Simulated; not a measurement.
# LuS2Rb, a composed functional: a self-consistent calculation at fixed positions

Program: an electronic-structure code (development build), plane waves with its own PAW datasets. The cell is strained, with displaced atoms. It was generated, and needn't be a real material.

## Input

Lengths are in Å, energies in eV and positions fractional. Keys for the starting density, mixing and convergence are left out.

```yaml
crystal:
  lattice:
    - [1.954473, 3.384816, -0.001148]
    - [-1.952176, 3.38349, -0.000342]
    - [-0.002303, -2.257742, 7.45316]
  atoms:
    - { symbol: Lu, position: [0.462684, 0.519521, 0.485014] }
    - { symbol: S, position: [0.258811, 0.193177, 0.688656] }
    - { symbol: S, position: [0.760333, 0.818981, 0.304835] }
    - { symbol: Rb, position: [0.007061, 0.999585, 0.996422] }
kpoints:
  mp_grid: { grid: [5, 5, 3], shift: [0.5, 0.0, 0.0] }
magnetization:
  spin_polarized: false
scf:
  occupations: { method: fermi_dirac }
  lower_state_search: "off"
hamiltonian:
  pseudopotentials: { kind: paw }
  xc: { exchange: { rpw86: 0.62, pbe: 0.38 }, correlation: pbe }
basis:
  ecutwfc: 420
```

## Result

- Free energy: -19894.8754 eV per cell, -4973.7189 eV per atom (its zero depends on the PAW datasets)
- Energy extrapolated to zero smearing: -19894.8754 eV per cell
- Valence electrons: 46
- k-points at the start of the run: 38
- Spin: not polarised

Electrons near each atom are the smooth valence density's integral over a sphere (radii in Å: Lu 1.40, S 1.32, Rb 1.40). The spheres may overlap, only waves up to 11 Å⁻¹ are summed, and the values aren't ionic charges.

| Atom | Electrons |
|---|---|
| Lu 1 | 22.94 |
| S 2 | 5.45 |
| S 3 | 5.52 |
| Rb 4 | 7.50 |

Long-wave Fourier components of the smooth valence density, as its integral over the cell times exp(-iG·r), in electrons:

| h k l | d, Å | Re | Im |
|---|---|---|---|
| 0 0 1 | 7.453 | -19.2 | -2.04 |
| 0 0 2 | 3.726 | 18.5 | 3.58 |
| 1 1 -1 | 3.346 | -13.7 | -0.61 |
| 1 0 0 | 3.346 | -12.9 | -4.44 |
| 0 1 0 | 3.345 | -10.8 | 2.15 |
| 1 0 -1 | 3.240 | 16.6 | 2.68 |
| 1 1 0 | 3.239 | 16.7 | 2.37 |
| 0 1 -1 | 3.237 | 15.9 | -3.59 |
| 1 1 -2 | 2.896 | 25.6 | -2.31 |
| 1 0 1 | 2.894 | 24.7 | 5.13 |
| 0 1 1 | 2.894 | 24.4 | -0.45 |
| 1 0 -2 | 2.699 | -9.61 | -1.39 |
| 1 1 1 | 2.698 | -9.13 | -3.61 |
| 0 1 -2 | 2.697 | -10.3 | 4.67 |

This state isn't known to be the ground state.
